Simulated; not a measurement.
# Si2Mg4Pt2, PBE: a self-consistent calculation at fixed positions

Program: an electronic-structure code (development build), plane waves with its own PAW datasets. The cell is a crystal's, with a point defect. It was generated, and needn't be a real material.

## Input

Lengths are in Å, energies in eV and positions fractional. Keys for the starting density, mixing and convergence are left out.

```yaml
crystal:
  lattice:
    - [2.110957, 3.532988, -0.000387]
    - [-2.264595, 3.621691, 0.013249]
    - [-0.027382, 0.014912, 8.512965]
  atoms:
    - { symbol: Si, position: [0.323717, 0.32974, 0.582643] }
    - { symbol: Mg, position: [0.67095, 0.660577, 0.074379] }
    - { symbol: Mg, position: [0.328394, 0.338726, 0.919591] }
    - { symbol: Mg, position: [0.684975, 0.651455, 0.430058] }
    - { symbol: Pt, position: [0.342119, 0.33656, 0.254519] }
    - { symbol: Pt, position: [0.673057, 0.660088, 0.74274] }
    - { symbol: Mg, position: [0.019009, 0.982756, 0.258126] }
    - { symbol: Si, position: [0.98404, 0.022594, 0.750412] }
kpoints:
  mp_grid: { grid: [5, 5, 2], shift: [0.5, 0.0, 0.5] }
magnetization:
  spin_polarized: false
scf:
  occupations: { method: fermi_dirac }
  lower_state_search: "off"
hamiltonian:
  pseudopotentials: { kind: paw }
  xc: pbe
basis:
  ecutwfc: 420
```

## Result

- Free energy: -34015.4877 eV per cell, -4251.9360 eV per atom (its zero depends on the PAW datasets)
- Energy extrapolated to zero smearing: -34015.4326 eV per cell
- Valence electrons: 84
- k-points at the start of the run: 25
- Spin: not polarised

Electrons near each atom are the smooth valence density's integral over a sphere (radii in Å: Si 1.40, Mg 1.40, Pt 1.40). The spheres may overlap, only waves up to 11 Å⁻¹ are summed, and the values aren't ionic charges.

| Atom | Electrons |
|---|---|
| Si 1 | 3.23 |
| Mg 2 | 9.11 |
| Mg 3 | 9.14 |
| Mg 4 | 9.19 |
| Pt 5 | 17.17 |
| Pt 6 | 17.24 |
| Mg 7 | 9.55 |
| Si 8 | 3.55 |

Long-wave Fourier components of the smooth valence density, as the integral over the cell of the density times exp(-iG·r), in electrons:

| h k l | d, Å | Re | Im |
|---|---|---|---|
| 0 0 1 | 8.513 | 3.45 | -8.07 |
| 0 0 2 | 4.256 | -22.6 | 5.16 |
| 0 1 0 | 3.802 | -17.9 | 5.19 |
| 1 0 0 | 3.663 | -14.7 | 5.41 |
| 1 1 0 | 3.575 | -14.8 | -4.95 |
| 0 1 1 | 3.481 | -13.0 | -9.37 |
| 0 1 -1 | 3.462 | 8.15 | 0.27 |
| 1 0 -1 | 3.369 | 9.04 | -1.00 |
| 1 0 1 | 3.360 | -14.9 | -9.30 |
| 1 1 1 | 3.300 | 9.30 | -0.91 |
| 1 1 -1 | 3.292 | -13.8 | 10.5 |
| 0 1 2 | 2.845 | 2.01 | 1.11 |
| 0 0 3 | 2.838 | 3.00 | 0.41 |
| 0 1 -2 | 2.825 | -9.67 | 4.99 |

This state isn't known to be the ground state.
